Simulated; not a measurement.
# H2BaGa2, PBE: a self-consistent calculation at fixed positions

Program: an electronic-structure code (development build), plane waves with its own PAW datasets. The cell is strained, with displaced atoms. It was generated, and needn't be a real material.

## Input

Lengths are in Å, energies in eV and positions fractional. Keys for the starting density, mixing and convergence are left out.

```yaml
crystal:
  lattice:
    - [2.391055, 3.862831, -0.057507]
    - [-2.185409, 3.744102, -0.060678]
    - [0.003431, -0.073817, 4.919397]
  atoms:
    - { symbol: H, position: [0.34877, 0.311052, 0.101829] }
    - { symbol: H, position: [0.620181, 0.675652, 0.873608] }
    - { symbol: Ba, position: [0.98552, 0.011567, 0.020538] }
    - { symbol: Ga, position: [0.339973, 0.335947, 0.458155] }
    - { symbol: Ga, position: [0.695141, 0.613397, 0.523158] }
kpoints:
  mp_grid: { grid: [5, 5, 4], shift: [0.5, 0.0, 0.5] }
magnetization:
  spin_polarized: false
scf:
  occupations: { method: fermi_dirac, width: 0.0583 }
  lower_state_search: "off"
hamiltonian:
  pseudopotentials: { kind: paw }
  xc: pbe
basis:
  ecutwfc: 420
```

## Result

- Free energy: -13549.2547 eV per cell, -2709.8509 eV per atom (its zero depends on the PAW datasets)
- Energy extrapolated to zero smearing: -13549.2507 eV per cell
- Valence electrons: 38
- k-points at the start of the run: 50
- Spin: not polarised

Electrons near each atom are the smooth valence density's integral over a sphere (radii in Å: H 0.66, Ba 1.40, Ga 1.40). The spheres may overlap, only waves up to 11 Å⁻¹ are summed, and the values aren't ionic charges.

| Atom | Electrons |
|---|---|
| H 1 | 0.67 |
| H 2 | 0.66 |
| Ba 3 | 7.40 |
| Ga 4 | 12.14 |
| Ga 5 | 12.14 |

Long-wave Fourier components of the smooth valence density, as its integral over the cell times exp(-iG·r), in electrons:

| h k l | d, Å | Re | Im |
|---|---|---|---|
| 0 0 1 | 4.918 | -14.2 | -2.02 |
| 1 0 0 | 4.012 | -5.03 | 1.39 |
| 0 1 0 | 3.828 | -8.72 | -2.48 |
| 1 1 0 | 3.798 | -4.03 | -0.42 |
| 1 0 -1 | 3.130 | 14.8 | -1.14 |
| 1 0 1 | 3.088 | 6.73 | -0.62 |
| 1 1 -1 | 3.051 | 6.03 | 0.40 |
| 0 1 -1 | 3.047 | 18.2 | 1.63 |
| 0 1 1 | 2.995 | 10.5 | 1.03 |
| 1 1 1 | 2.962 | 14.1 | 0.85 |
| 0 0 2 | 2.459 | 17.0 | 1.23 |
| 1 -1 0 | 2.286 | 17.0 | -3.61 |
| 2 1 0 | 2.267 | 17.7 | -0.49 |
| 1 2 0 | 2.167 | 16.1 | 3.01 |

This state isn't known to be the ground state.
